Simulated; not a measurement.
# YAs, a composed functional: a self-consistent calculation at fixed positions

Program: an electronic-structure code (development build), plane waves with its own PAW datasets. The cell is a known structure type with other elements put in, then strained and with its atoms displaced. It was generated, and needn't be a real material.

## Input

Lengths are in Å, energies in eV and positions fractional. Keys for the starting density, mixing and convergence are left out.

```yaml
crystal:
  lattice:
    - [-0.040031, 2.987477, 2.993287]
    - [2.999996, -0.041954, 2.99521]
    - [3.009369, 2.998772, -0.051327]
  atoms:
    - { symbol: "Y", position: [0.969101, 0.063094, 0.970901] }
    - { symbol: As, position: [0.41334, 0.496835, 0.537718] }
kpoints:
  mp_grid: { grid: [3, 3, 3], shift: [0, 0, 0] }
magnetization:
  spin_polarized: false
scf:
  occupations: { method: fermi_dirac }
hamiltonian:
  pseudopotentials: { kind: paw }
  xc: { exchange: pbe, correlation: pbe, exx: { coeff: 0.441 } }
basis:
  ecutwfc: 420
```

## Result

The hybrid ran on the mesh above. Its free energy and density were then corrected to a 5×5×5 mesh, by adding the change that a PBE run showed between the two meshes.

- Free energy: -8714.1296 eV per cell, -4357.0648 eV per atom (its zero depends on the PAW datasets)
- Valence electrons: 26
- k-points at the start of the run: 14
- Spin: not polarised

Electrons near each atom are the smooth valence density's integral over a sphere (radii in Å: Y 1.40, As 1.40). The spheres may overlap, only waves up to 11 Å⁻¹ are summed, and the values aren't ionic charges.

| Atom | Electrons |
|---|---|
| Y 1 | 8.68 |
| As 2 | 14.23 |

Long-wave Fourier components of the smooth valence density, as its integral over the cell times exp(-iG·r), in electrons:

| h k l | d, Å | Re | Im |
|---|---|---|---|
| 0 0 1 | 3.514 | -4.92 | 3.77 |
| 0 1 0 | 3.500 | -5.60 | -2.58 |
| 1 0 0 | 3.497 | -3.62 | -4.64 |
| 1 1 1 | 3.435 | -4.51 | -3.69 |
| 0 1 1 | 3.024 | 15.0 | -3.30 |
| 1 1 0 | 3.019 | 13.6 | 4.42 |
| 1 0 1 | 3.014 | 14.5 | 4.98 |
| 1 0 -1 | 2.155 | 8.66 | 5.42 |
| 0 1 -1 | 2.152 | 10.1 | 0.17 |
| 1 -1 0 | 2.146 | 9.29 | 5.63 |
| 1 1 2 | 2.124 | 10.7 | 1.20 |
| 1 2 1 | 2.119 | 9.95 | 1.28 |
| 2 1 1 | 2.114 | 7.91 | 6.28 |
| 1 1 -1 | 1.836 | -2.22 | -5.49 |

This state isn't known to be the ground state.
